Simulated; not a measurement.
# Fe4As4S4, r2SCAN: a self-consistent calculation at fixed positions

Program: an electronic-structure code (development build), plane waves with its own PAW datasets. The cell is a slab in vacuum. It was generated, and needn't be a real material.

## Input

Lengths are in Å, energies in eV and positions fractional. Keys for the starting density, mixing and convergence are left out.

```yaml
crystal:
  lattice:
    - [5.784739, 0.0, 0.0]
    - [-2.180875, 5.322259, 0.0]
    - [0.0, 0.0, 18.393332]
  atoms:
    - { symbol: Fe, position: [0.269319, 0.278502, 0.022652] }
    - { symbol: Fe, position: [0.724793, 0.68735, 0.008395] }
    - { symbol: Fe, position: [0.78457, 0.233254, 0.182027] }
    - { symbol: Fe, position: [0.195538, 0.665152, 0.170015] }
    - { symbol: As, position: [0.357651, 0.15402, 0.122513] }
    - { symbol: As, position: [0.625466, 0.863247, 0.215463] }
    - { symbol: As, position: [0.891841, 0.135428, 0.061067] }
    - { symbol: As, position: [0.171603, 0.913585, 0.287167] }
    - { symbol: S, position: [0.138969, 0.301615, 0.197541] }
    - { symbol: S, position: [0.85948, 0.665193, 0.135518] }
    - { symbol: S, position: [0.698746, 0.374605, 0.27327] }
    - { symbol: S, position: [0.297681, 0.641919, 0.064507] }
kpoints:
  mp_grid: { grid: [4, 4, 1], shift: [0.5, 0.0, 0.0] }
magnetization:
  spin_polarized: false
scf:
  occupations: { method: fermi_dirac }
  lower_state_search: "off"
hamiltonian:
  pseudopotentials: { kind: paw }
  xc: r2scan
basis:
  ecutwfc: 500
```

## Result

- Free energy: -41015.2273 eV per cell, -3417.9356 eV per atom (its zero depends on the PAW datasets)
- Energy extrapolated to zero smearing: -41015.0341 eV per cell
- Valence electrons: 148
- k-points at the start of the run: 8
- Spin: not polarised

Electrons near each atom are the smooth valence density's integral over a sphere (radii in Å: Fe 1.40, As 1.40, S 1.32). The spheres may overlap, only waves up to 11 Å⁻¹ are summed, and the values aren't ionic charges.

| Atom | Electrons |
|---|---|
| Fe 1 | 16.21 |
| Fe 2 | 15.15 |
| Fe 3 | 17.14 |
| Fe 4 | 16.79 |
| As 5 | 14.37 |
| As 6 | 14.20 |
| As 7 | 14.20 |
| As 8 | 13.60 |
| S 9 | 5.93 |
| S 10 | 5.50 |
| S 11 | 5.31 |
| S 12 | 5.54 |

Long-wave Fourier components of the smooth valence density, as its integral over the cell times exp(-iG·r), in electrons:

| h k l | d, Å | Re | Im |
|---|---|---|---|
| 0 0 1 | 18.393 | 80.0 | -94.2 |
| 0 0 2 | 9.197 | -9.77 | -65.3 |
| 0 0 3 | 6.131 | -8.18 | -4.96 |
| 1 0 0 | 5.353 | 5.87 | -3.73 |
| 0 1 0 | 5.322 | 11.8 | -6.86 |
| 1 0 1 | 5.140 | -2.83 | -3.92 |
| 1 0 -1 | 5.140 | 6.03 | 5.41 |
| 0 1 1 | 5.112 | -3.80 | -25.8 |
| 0 1 -1 | 5.112 | -1.07 | 2.26 |
| 1 -1 0 | 4.790 | 4.17 | 4.65 |
| 1 -1 1 | 4.635 | 18.7 | 29.2 |
| 1 -1 -1 | 4.635 | 17.3 | -5.98 |
| 1 0 2 | 4.626 | -2.48 | -0.81 |
| 1 0 -2 | 4.626 | 0.90 | 2.84 |

This state isn't known to be the ground state.
